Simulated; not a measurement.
# K2TeBr6, r2SCAN: a self-consistent calculation at fixed positions

Program: an electronic-structure code (development build), plane waves with its own PAW datasets. The cell is strained, with displaced atoms. It was generated, and needn't be a real material.

## Input

Lengths are in Å, energies in eV and positions fractional. Keys for the starting density, mixing and convergence are left out.

```yaml
crystal:
  lattice:
    - [0.033571, 5.433397, 5.559014]
    - [5.351, 0.120195, 5.47239]
    - [5.407666, 5.403439, 0.063529]
  atoms:
    - { symbol: K, position: [0.281812, 0.24383, 0.236927] }
    - { symbol: K, position: [0.733387, 0.79063, 0.751406] }
    - { symbol: Te, position: [0.032596, 0.013439, 0.978007] }
    - { symbol: Br, position: [0.750835, 0.284599, 0.21153] }
    - { symbol: Br, position: [0.284289, 0.688055, 0.250336] }
    - { symbol: Br, position: [0.274231, 0.791892, 0.707461] }
    - { symbol: Br, position: [0.690895, 0.244279, 0.771244] }
    - { symbol: Br, position: [0.237847, 0.257772, 0.747702] }
    - { symbol: Br, position: [0.756363, 0.766613, 0.232984] }
kpoints:
  mp_grid: { grid: [3, 3, 3], shift: [0.0, 0.5, 0.0] }
magnetization:
  spin_polarized: false
scf:
  occupations: { method: fermi_dirac }
  lower_state_search: "off"
hamiltonian:
  pseudopotentials: { kind: paw }
  xc: r2scan
basis:
  ecutwfc: 500
```

## Result

- Free energy: -26846.4177 eV per cell, -2982.9353 eV per atom (its zero depends on the PAW datasets)
- Energy extrapolated to zero smearing: -26846.4175 eV per cell
- Valence electrons: 76
- k-points at the start of the run: 14
- Spin: not polarised

Electrons near each atom are the smooth valence density's integral over a sphere (radii in Å: K 1.40, Te 1.40, Br 1.40). The spheres may overlap, only waves up to 11 Å⁻¹ are summed, and the values aren't ionic charges.

| Atom | Electrons |
|---|---|
| K 1 | 7.78 |
| K 2 | 7.77 |
| Te 3 | 13.81 |
| Br 4 | 6.06 |
| Br 5 | 6.02 |
| Br 6 | 6.07 |
| Br 7 | 6.02 |
| Br 8 | 6.14 |
| Br 9 | 6.06 |

Long-wave Fourier components of the smooth valence density, as its integral over the cell times exp(-iG·r), in electrons:

| h k l | d, Å | Re | Im |
|---|---|---|---|
| 1 1 1 | 6.320 | 13.7 | -1.93 |
| 1 0 0 | 6.266 | 7.51 | -2.57 |
| 0 0 1 | 6.223 | 15.3 | 1.71 |
| 0 1 0 | 6.135 | 14.2 | -1.81 |
| 1 1 0 | 5.482 | 8.16 | -1.12 |
| 0 1 1 | 5.362 | 9.30 | 2.88 |
| 1 0 1 | 5.356 | 9.45 | 1.88 |
| 2 1 1 | 3.885 | 14.5 | -9.62 |
| 1 0 -1 | 3.842 | 13.7 | -0.51 |
| 1 2 1 | 3.825 | 13.6 | 1.23 |
| 1 1 2 | 3.822 | 14.9 | -3.48 |
| 0 1 -1 | 3.779 | 13.6 | -9.07 |
| 1 -1 0 | 3.758 | 14.9 | -0.22 |
| 2 2 1 | 3.319 | 8.60 | -5.31 |

This state isn't known to be the ground state.
